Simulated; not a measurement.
# W2Cl8S2, PBEsol: a self-consistent calculation at fixed positions

Program: an electronic-structure code (development build), plane waves with its own PAW datasets. The cell is strained, with displaced atoms. It was generated, and needn't be a real material.

## Input

Lengths are in Å, energies in eV and positions fractional. Keys for the starting density, mixing and convergence are left out.

```yaml
crystal:
  lattice:
    - [8.472772, -0.018811, 0.026677]
    - [-2.271811, 5.856564, 0.02051]
    - [-1.728268, -0.109142, 6.89457]
  atoms:
    - { symbol: W, position: [0.767351, 0.106958, 0.238126], spin: 1.0 }
    - { symbol: W, position: [0.214356, 0.837264, 0.736642], spin: -1.0 }
    - { symbol: Cl, position: [0.520216, 0.07679, 0.257444], spin: 0.0 }
    - { symbol: Cl, position: [0.48502, 0.925782, 0.749261], spin: 0.0 }
    - { symbol: Cl, position: [0.085313, 0.108791, 0.342672], spin: 0.0 }
    - { symbol: Cl, position: [0.924724, 0.891052, 0.637768], spin: 0.0 }
    - { symbol: S, position: [0.70581, 0.318391, 0.96792], spin: 0.0 }
    - { symbol: S, position: [0.288398, 0.675342, 0.033369], spin: 0.0 }
    - { symbol: Cl, position: [0.716976, 0.463827, 0.451354], spin: 0.0 }
    - { symbol: Cl, position: [0.283388, 0.557696, 0.548173], spin: 0.0 }
    - { symbol: Cl, position: [0.905707, 0.769742, 0.157422], spin: 0.0 }
    - { symbol: Cl, position: [0.104636, 0.231508, 0.842872], spin: 0.0 }
kpoints:
  mp_grid: { grid: [3, 3, 3], shift: [0.0, 0.5, 0.0] }
magnetization:
  spin_polarized: true
scf:
  occupations: { method: fermi_dirac, width: 0.0366 }
hamiltonian:
  pseudopotentials: { kind: paw }
  xc: pbesol
basis:
  ecutwfc: 420
```

## Result

- Free energy: -30764.8438 eV per cell, -2563.7370 eV per atom (its zero depends on the PAW datasets)
- Energy extrapolated to zero smearing: -30764.8365 eV per cell
- Valence electrons: 96
- k-points at the start of the run: 14
- Spin: collinear
- Total spin moment of the cell: about 0.0 μB

Electrons near each atom are the smooth valence density's integral over a sphere (radii in Å: W 1.40, Cl 1.28, S 1.32). The spheres may overlap, only waves up to 11 Å⁻¹ are summed, and the values aren't ionic charges. The spin moments are the program's own, from other spheres that don't overlap.

| Atom | Electrons | Spin moment, μB |
|---|---|---|
| W 1 | 12.32 | 0.52 |
| W 2 | 12.28 | -0.62 |
| Cl 3 | 6.40 | 0.01 |
| Cl 4 | 6.36 | -0.04 |
| Cl 5 | 6.14 | 0.12 |
| Cl 6 | 6.14 | -0.05 |
| S 7 | 5.09 | -0.10 |
| S 8 | 5.10 | 0.11 |
| Cl 9 | 6.05 | -0.10 |
| Cl 10 | 6.11 | 0.06 |
| Cl 11 | 6.05 | 0.08 |
| Cl 12 | 6.04 | -0.01 |

Long-wave Fourier components of the smooth valence density, as its integral over the cell times exp(-iG·r), in electrons:

| h k l | d, Å | Re | Im |
|---|---|---|---|
| 1 0 0 | 7.684 | 7.55 | -0.29 |
| 0 0 1 | 6.900 | -2.63 | -0.45 |
| 0 1 0 | 5.851 | 19.9 | 3.14 |
| 1 0 -1 | 5.840 | -27.0 | 0.64 |
| 1 -1 0 | 5.747 | -13.9 | 1.15 |
| 1 -1 -1 | 4.809 | -12.3 | 3.93 |
| 1 0 1 | 4.635 | 23.1 | 1.95 |
| 0 1 -1 | 4.489 | 17.4 | 0.62 |
| 0 1 1 | 4.437 | -13.3 | -4.80 |
| 1 -1 1 | 4.106 | -1.87 | -0.62 |
| 1 1 0 | 4.016 | 18.4 | 3.72 |
| 2 -1 0 | 3.916 | 26.2 | 0.31 |
| 2 0 0 | 3.842 | -14.9 | -3.00 |
| 2 -1 -1 | 3.791 | 5.89 | -1.80 |

This state isn't known to be the ground state.
